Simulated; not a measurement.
# Ir2Fe4Se6, PBEsol: a self-consistent calculation at fixed positions

Program: an electronic-structure code (development build), plane waves with its own PAW datasets. The cell is a known structure type with other elements put in, then strained and with its atoms displaced. It was generated, and needn't be a real material.

## Input

Lengths are in Å, energies in eV and positions fractional. Keys for the starting density, mixing and convergence are left out.

```yaml
crystal:
  lattice:
    - [4.567161, 5.435368, 0.050761]
    - [4.661106, -5.512378, -0.038352]
    - [-0.007436, -0.043771, -5.349118]
  atoms:
    - { symbol: Ir, position: [0.672198, 0.330606, 0.748283] }
    - { symbol: Ir, position: [0.336609, 0.674985, 0.252657] }
    - { symbol: Fe, position: [0.839142, 0.844365, 0.003685] }
    - { symbol: Fe, position: [0.154211, 0.146195, 0.49278] }
    - { symbol: Fe, position: [0.150232, 0.154031, 0.99843] }
    - { symbol: Fe, position: [0.849408, 0.847214, 0.49564] }
    - { symbol: Se, position: [0.111502, 0.885061, 0.748712] }
    - { symbol: Se, position: [0.880605, 0.119376, 0.248979] }
    - { symbol: Se, position: [0.59886, 0.829356, 0.754037] }
    - { symbol: Se, position: [0.393777, 0.164865, 0.253074] }
    - { symbol: Se, position: [0.828814, 0.59944, 0.24885] }
    - { symbol: Se, position: [0.164769, 0.395046, 0.745198] }
kpoints:
  mp_grid: { grid: [3, 3, 4], shift: [0.5, 0.0, 0.5] }
magnetization:
  spin_polarized: false
scf:
  occupations: { method: methfessel_paxton, width: 0.0204 }
  lower_state_search: "off"
hamiltonian:
  pseudopotentials: { kind: paw }
  xc: pbesol
basis:
  ecutwfc: 420
```

## Result

- Free energy: -73927.8946 eV per cell, -6160.6579 eV per atom (its zero depends on the PAW datasets)
- Energy extrapolated to zero smearing: -73927.8946 eV per cell
- Valence electrons: 194
- k-points at the start of the run: 18
- Spin: not polarised

Electrons near each atom are the smooth valence density's integral over a sphere (radii in Å: Ir 1.40, Fe 1.40, Se 1.40). The spheres may overlap, only waves up to 11 Å⁻¹ are summed, and the values aren't ionic charges.

| Atom | Electrons |
|---|---|
| Ir 1 | 15.31 |
| Ir 2 | 15.31 |
| Fe 3 | 16.29 |
| Fe 4 | 16.34 |
| Fe 5 | 16.28 |
| Fe 6 | 16.22 |
| Se 7 | 15.30 |
| Se 8 | 15.25 |
| Se 9 | 15.08 |
| Se 10 | 15.16 |
| Se 11 | 15.07 |
| Se 12 | 15.04 |

Long-wave Fourier components of the smooth valence density, as its integral over the cell times exp(-iG·r), in electrons:

| h k l | d, Å | Re | Im |
|---|---|---|---|
| 0 1 0 | 7.115 | 32.8 | 0.26 |
| 1 0 0 | 6.997 | 31.6 | 1.07 |
| 1 -1 0 | 5.473 | 51.8 | 0.20 |
| 0 0 1 | 5.349 | -0.63 | -1.23 |
| 1 1 0 | 4.614 | -14.3 | -3.32 |
| 0 1 1 | 4.293 | -1.74 | -0.64 |
| 1 0 -1 | 4.276 | -2.40 | 1.12 |
| 0 1 -1 | 4.258 | 1.13 | 1.32 |
| 1 0 1 | 4.223 | 1.41 | 2.10 |
| 1 -1 -1 | 3.857 | 4.24 | 2.34 |
| 1 -1 1 | 3.794 | -3.95 | 1.19 |
| 0 2 0 | 3.557 | -32.6 | -0.22 |
| 1 1 -1 | 3.499 | -0.59 | -1.09 |
| 2 0 0 | 3.498 | -31.9 | 0.17 |

This state isn't known to be the ground state.
